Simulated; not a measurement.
# Mn2C2O6, a composed functional: a self-consistent calculation at fixed positions

Program: an electronic-structure code (development build), plane waves with its own PAW datasets. The cell is a known structure type with other elements put in, at an estimated volume. It was generated, and needn't be a real material.

## Input

Lengths are in Å, energies in eV and positions fractional. Keys for the starting density, mixing and convergence are left out.

```yaml
crystal:
  lattice:
    - [4.45239288, 0.0, 0.0]
    - [-2.22619594, 3.85588677, 0.0]
    - [0.0, -2.57058749, 4.2977849]
  atoms:
    - { symbol: Mn, position: [0.0, 0.0, 0.0] }
    - { symbol: Mn, position: [0.5, 0.0, 0.5] }
    - { symbol: C, position: [0.25, 0.5, 0.75] }
    - { symbol: C, position: [0.75, 0.5, 0.25] }
    - { symbol: O, position: [0.5401, 0.5, 0.75] }
    - { symbol: O, position: [0.25, 0.7901, 0.75] }
    - { symbol: O, position: [0.9599, 0.2099, 0.75] }
    - { symbol: O, position: [0.4599, 0.5, 0.25] }
    - { symbol: O, position: [0.75, 0.2099, 0.25] }
    - { symbol: O, position: [0.0401, 0.7901, 0.25] }
kpoints:
  mp_grid: { grid: [5, 5, 4], shift: [0.0, 0.0, 0.0] }
magnetization:
  spin_polarized: false
scf:
  occupations: { method: fermi_dirac }
  lower_state_search: "off"
hamiltonian:
  pseudopotentials: { kind: paw }
  xc: { exchange: b88, correlation: pbe }
basis:
  ecutwfc: 420
```

## Result

- Free energy: -11720.8910 eV per cell, -1172.0891 eV per atom (its zero depends on the PAW datasets)
- Energy extrapolated to zero smearing: -11720.7598 eV per cell
- Valence electrons: 74
- k-points at the start of the run: 33
- Spin: not polarised

Electrons near each atom are the smooth valence density's integral over a sphere (radii in Å: Mn 1.40, C 1.06, O 0.95). The spheres may overlap, only waves up to 11 Å⁻¹ are summed, and the values aren't ionic charges.

| Atom | Electrons |
|---|---|
| Mn 1 | 15.94 |
| Mn 2 | 15.94 |
| C 3 | 5.94 |
| C 4 | 5.94 |
| O 5 | 6.06 |
| O 6 | 6.06 |
| O 7 | 6.06 |
| O 8 | 6.06 |
| O 9 | 6.06 |
| O 10 | 6.06 |

Long-wave Fourier components of the smooth valence density, as its integral over the cell times exp(-iG·r), in electrons:

| h k l | d, Å | Re | Im |
|---|---|---|---|
| 1 0 -1 | 3.309 | 12.8 | 0.00 |
| 1 -1 1 | 3.309 | 12.8 | 0.00 |
| 0 1 0 | 3.309 | 12.8 | 0.00 |
| 0 1 -2 | 2.473 | 25.3 | 0.00 |
| 1 0 1 | 2.473 | 25.3 | 0.00 |
| 1 -1 -1 | 2.473 | 25.3 | 0.00 |
| 2 -1 0 | 2.226 | 9.96 | 0.00 |
| 1 1 -1 | 2.226 | 9.96 | 0.00 |
| 1 -2 1 | 2.226 | 9.96 | 0.00 |
| 0 0 2 | 2.149 | -6.13 | 0.00 |
| 2 -1 1 | 1.977 | -14.5 | 0.00 |
| 2 -1 -1 | 1.977 | 14.5 | 0.00 |
| 1 1 0 | 1.977 | 14.5 | 0.00 |
| 1 1 -2 | 1.977 | -14.5 | 0.00 |

This state isn't known to be the ground state.
